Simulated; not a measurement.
# Ni2Sc2F4, a composed functional: a self-consistent calculation at fixed positions

Program: an electronic-structure code (development build), plane waves with its own PAW datasets. The cell is a known structure type with other elements put in, at an estimated volume. It was generated, and needn't be a real material.

## Input

Lengths are in Å, energies in eV and positions fractional. Keys for the starting density, mixing and convergence are left out.

```yaml
crystal:
  lattice:
    - [3.28692446, 0.0, 0.0]
    - [-1.64346223, 2.84656082, 0.0]
    - [0.0, 0.0, 11.64499704]
  atoms:
    - { symbol: Ni, position: [0.3333, 0.6667, 0.25] }
    - { symbol: Ni, position: [0.6666, 0.3333, 0.75] }
    - { symbol: Sc, position: [0.0, 0.0, 0.0] }
    - { symbol: Sc, position: [0.0, 0.0, 0.5] }
    - { symbol: F, position: [0.3333, 0.6667, 0.08955] }
    - { symbol: F, position: [0.6666, 0.3333, 0.58955] }
    - { symbol: F, position: [0.3333, 0.6667, 0.41045] }
    - { symbol: F, position: [0.6667, 0.3334, 0.91045] }
kpoints:
  mp_grid: { grid: [6, 6, 2], shift: [0.0, 0.0, 0.5] }
magnetization:
  spin_polarized: false
scf:
  occupations: { method: fermi_dirac, width: 0.0841 }
  lower_state_search: "off"
hamiltonian:
  pseudopotentials: { kind: paw }
  xc: { exchange: r2scan, correlation: pbe }
basis:
  ecutwfc: 500
```

## Result

- Free energy: -19211.3694 eV per cell, -2401.4212 eV per atom (its zero depends on the PAW datasets)
- Energy extrapolated to zero smearing: -19211.2812 eV per cell
- Valence electrons: 86
- k-points at the start of the run: 36
- Spin: not polarised

Electrons near each atom are the smooth valence density's integral over a sphere (radii in Å: Ni 1.38, Sc 1.40, F 0.96). The spheres may overlap, only waves up to 11 Å⁻¹ are summed, and the values aren't ionic charges.

| Atom | Electrons |
|---|---|
| Ni 1 | 17.72 |
| Ni 2 | 17.72 |
| Sc 3 | 9.82 |
| Sc 4 | 9.82 |
| F 5 | 6.84 |
| F 6 | 6.84 |
| F 7 | 6.84 |
| F 8 | 6.84 |

Long-wave Fourier components of the smooth valence density, as its integral over the cell times exp(-iG·r), in electrons:

| h k l | d, Å | Re | Im |
|---|---|---|---|
| 0 0 2 | 5.822 | -3.92 | 0.00 |
| 0 0 4 | 2.911 | 26.5 | 0.00 |
| 0 1 0 | 2.847 | -11.6 | 0.00 |
| 1 0 0 | 2.847 | -11.6 | -0.01 |
| 1 -1 0 | 2.847 | -11.6 | -0.01 |
| 0 1 1 | 2.765 | 32.1 | 0.00 |
| 0 1 -1 | 2.765 | -32.1 | 0.00 |
| 1 0 1 | 2.765 | -32.1 | -0.01 |
| 1 0 -1 | 2.765 | 32.1 | 0.01 |
| 1 -1 1 | 2.765 | 32.1 | 0.01 |
| 1 -1 -1 | 2.765 | -32.1 | -0.01 |
| 0 1 2 | 2.557 | 19.2 | 0.00 |
| 0 1 -2 | 2.557 | 19.2 | 0.00 |
| 1 0 2 | 2.557 | 19.2 | 0.01 |

This state isn't known to be the ground state.
